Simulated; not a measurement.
# Ag2Te4Ga2, r2SCAN: a self-consistent calculation at fixed positions

Program: an electronic-structure code (development build), plane waves with its own PAW datasets. The cell is a known structure type with other elements put in, at an estimated volume, with no exact symmetry. It was generated, and needn't be a real material.

## Input

Lengths are in Å, energies in eV and positions fractional. Keys for the starting density, mixing and convergence are left out.

```yaml
crystal:
  lattice:
    - [-0.01674941, 6.00606886, -0.00562459]
    - [6.03274657, -0.01674941, -0.0154897]
    - [3.02338748, 3.00024821, -5.97156006]
  atoms:
    - { symbol: Ag, position: [0.999045, 0.969708, 0.997929] }
    - { symbol: Ag, position: [0.739787, 0.239121, 0.497424] }
    - { symbol: Te, position: [0.435407, 0.439702, 0.70253] }
    - { symbol: Te, position: [0.637448, 0.154775, 0.221799] }
    - { symbol: Te, position: [0.886186, 0.922392, 0.718026] }
    - { symbol: Te, position: [0.138564, 0.662579, 0.232374] }
    - { symbol: Ga, position: [0.45426, 0.461266, 0.036229] }
    - { symbol: Ga, position: [0.274694, 0.804861, 0.479629] }
kpoints:
  mp_grid: { grid: [4, 4, 3], shift: [0.0, 0.5, 0.5] }
magnetization:
  spin_polarized: false
scf:
  occupations: { method: fermi_dirac, width: 0.0131 }
  lower_state_search: "off"
hamiltonian:
  pseudopotentials: { kind: paw }
  xc: r2scan
basis:
  ecutwfc: 500
```

## Result

- Free energy: -50767.8744 eV per cell, -6345.9843 eV per atom (its zero depends on the PAW datasets)
- Energy extrapolated to zero smearing: -50767.8744 eV per cell
- Valence electrons: 128
- k-points at the start of the run: 24
- Spin: not polarised

Electrons near each atom are the smooth valence density's integral over a sphere (radii in Å: Ag 1.40, Te 1.40, Ga 1.40). The spheres may overlap, only waves up to 11 Å⁻¹ are summed, and the values aren't ionic charges.

| Atom | Electrons |
|---|---|
| Ag 1 | 18.36 |
| Ag 2 | 18.44 |
| Te 3 | 14.30 |
| Te 4 | 14.40 |
| Te 5 | 14.38 |
| Te 6 | 14.35 |
| Ga 7 | 12.20 |
| Ga 8 | 12.16 |

Long-wave Fourier components of the smooth valence density, as the integral over the cell of the density times exp(-iG·r), in electrons:

| h k l | d, Å | Re | Im |
|---|---|---|---|
| 0 0 1 | 5.961 | -3.05 | -4.58 |
| 0 1 1 | 5.394 | 2.00 | 7.41 |
| 0 1 0 | 5.372 | 10.1 | -3.74 |
| 1 0 1 | 5.368 | 4.21 | -6.92 |
| 1 0 0 | 5.360 | 0.71 | 5.61 |
| 1 -1 0 | 4.268 | -0.15 | -4.35 |
| 1 1 1 | 4.244 | 1.34 | 11.9 |
| 1 -1 -1 | 3.474 | 43.7 | -41.7 |
| 1 -1 1 | 3.466 | 32.9 | 39.0 |
| 1 1 2 | 3.466 | 44.6 | -38.2 |
| 1 1 0 | 3.449 | 61.3 | 42.0 |
| 0 1 2 | 3.326 | 4.30 | 0.01 |
| 1 0 2 | 3.317 | 5.67 | 6.64 |
| 1 0 -1 | 3.311 | 12.1 | -7.44 |

This state isn't known to be the ground state.
